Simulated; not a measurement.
# Br8Pr8O8, a composed functional: a self-consistent calculation at fixed positions

Program: an electronic-structure code (development build), plane waves with its own PAW datasets. The cell is a crystal's, with a point defect. It was generated, and needn't be a real material.

## Input

Lengths are in Å, energies in eV and positions fractional. Keys for the starting density, mixing and convergence are left out.

```yaml
crystal:
  lattice:
    - [8.312025, 3.996137, 0.120555]
    - [0.010767, 7.970739, 0.009818]
    - [0.106159, 0.009013, 7.473479]
  atoms:
    - { symbol: Br, position: [0.119383, 0.066483, 0.15664] }
    - { symbol: Pr, position: [0.132781, 0.556192, 0.151814] }
    - { symbol: Pr, position: [0.632778, 0.309681, 0.144887] }
    - { symbol: Pr, position: [0.608462, 0.819613, 0.157196] }
    - { symbol: Pr, position: [0.374422, 0.179194, 0.834428] }
    - { symbol: Pr, position: [0.385168, 0.672631, 0.843928] }
    - { symbol: Pr, position: [0.861493, 0.433816, 0.84809] }
    - { symbol: Pr, position: [0.865148, 0.938648, 0.841706] }
    - { symbol: O, position: [0.375876, 0.437884, 0.007341] }
    - { symbol: O, position: [0.387288, 0.934955, 0.985744] }
    - { symbol: O, position: [0.881846, 0.180897, 0.993974] }
    - { symbol: O, position: [0.876141, 0.69837, 0.99213] }
    - { symbol: O, position: [0.135051, 0.311944, 0.997716] }
    - { symbol: O, position: [0.120391, 0.812598, 0.002332] }
    - { symbol: O, position: [0.627369, 0.058964, 0.990944] }
    - { symbol: O, position: [0.626508, 0.552764, 0.004595] }
    - { symbol: Br, position: [0.118831, 0.056305, 0.655709] }
    - { symbol: Br, position: [0.128008, 0.561482, 0.647376] }
    - { symbol: Br, position: [0.622818, 0.303938, 0.65359] }
    - { symbol: Br, position: [0.628455, 0.810754, 0.639415] }
    - { symbol: Br, position: [0.387493, 0.174307, 0.354948] }
    - { symbol: Br, position: [0.378539, 0.688041, 0.350485] }
    - { symbol: Br, position: [0.872622, 0.446099, 0.364072] }
    - { symbol: Pr, position: [0.875321, 0.937622, 0.35539] }
kpoints:
  mp_grid: { grid: [2, 3, 3], shift: [0.0, 0.5, 0.5] }
magnetization:
  spin_polarized: false
scf:
  occupations: { method: fermi_dirac }
  lower_state_search: "off"
hamiltonian:
  pseudopotentials: { kind: paw }
  xc: { exchange: rpw86, correlation: lda }
basis:
  ecutwfc: 420
```

## Result

- Free energy: -84025.4451 eV per cell, -3501.0602 eV per atom (its zero depends on the PAW datasets)
- Energy extrapolated to zero smearing: -84023.9186 eV per cell
- Valence electrons: 208
- k-points at the start of the run: 10
- Spin: not polarised

Electrons near each atom are the smooth valence density's integral over a sphere (radii in Å: Br 1.40, Pr 1.40, O 0.95). The spheres may overlap, only waves up to 11 Å⁻¹ are summed, and the values aren't ionic charges.

| Atom | Electrons |
|---|---|
| Br 1 | 6.07 |
| Pr 2 | 10.54 |
| Pr 3 | 10.59 |
| Pr 4 | 10.50 |
| Pr 5 | 10.47 |
| Pr 6 | 10.45 |
| Pr 7 | 10.47 |
| Pr 8 | 10.59 |
| O 9 | 5.77 |
| O 10 | 5.73 |
| O 11 | 5.73 |
| O 12 | 5.74 |
| O 13 | 5.68 |
| O 14 | 5.65 |
| O 15 | 5.78 |
| O 16 | 5.82 |
| Br 17 | 6.15 |
| Br 18 | 6.15 |
| Br 19 | 6.20 |
| Br 20 | 6.18 |
| Br 21 | 6.15 |
| Br 22 | 6.16 |
| Br 23 | 6.13 |
| Pr 24 | 10.51 |

Long-wave Fourier components of the smooth valence density, as its integral over the cell times exp(-iG·r), in electrons:

| h k l | d, Å | Re | Im |
|---|---|---|---|
| 1 0 0 | 8.304 | -2.81 | 8.62 |
| 0 0 1 | 7.471 | 60.4 | 2.27 |
| 1 1 0 | 7.193 | 0.96 | 9.14 |
| 0 1 0 | 7.179 | 1.35 | 3.03 |
| 1 0 1 | 5.633 | -1.24 | 0.27 |
| 1 0 -1 | 5.478 | -7.49 | 0.44 |
| 1 1 1 | 5.219 | 5.12 | 0.19 |
| 0 1 -1 | 5.202 | -8.40 | -2.01 |
| 0 1 1 | 5.151 | -1.36 | -0.59 |
| 1 1 -1 | 5.145 | -5.01 | 0.23 |
| 2 1 0 | 4.553 | 2.74 | 10.0 |
| 1 -1 0 | 4.541 | -0.02 | 4.73 |
| 2 0 0 | 4.152 | 0.70 | 6.97 |
| 1 2 0 | 3.985 | -3.23 | 6.69 |

This state isn't known to be the ground state.
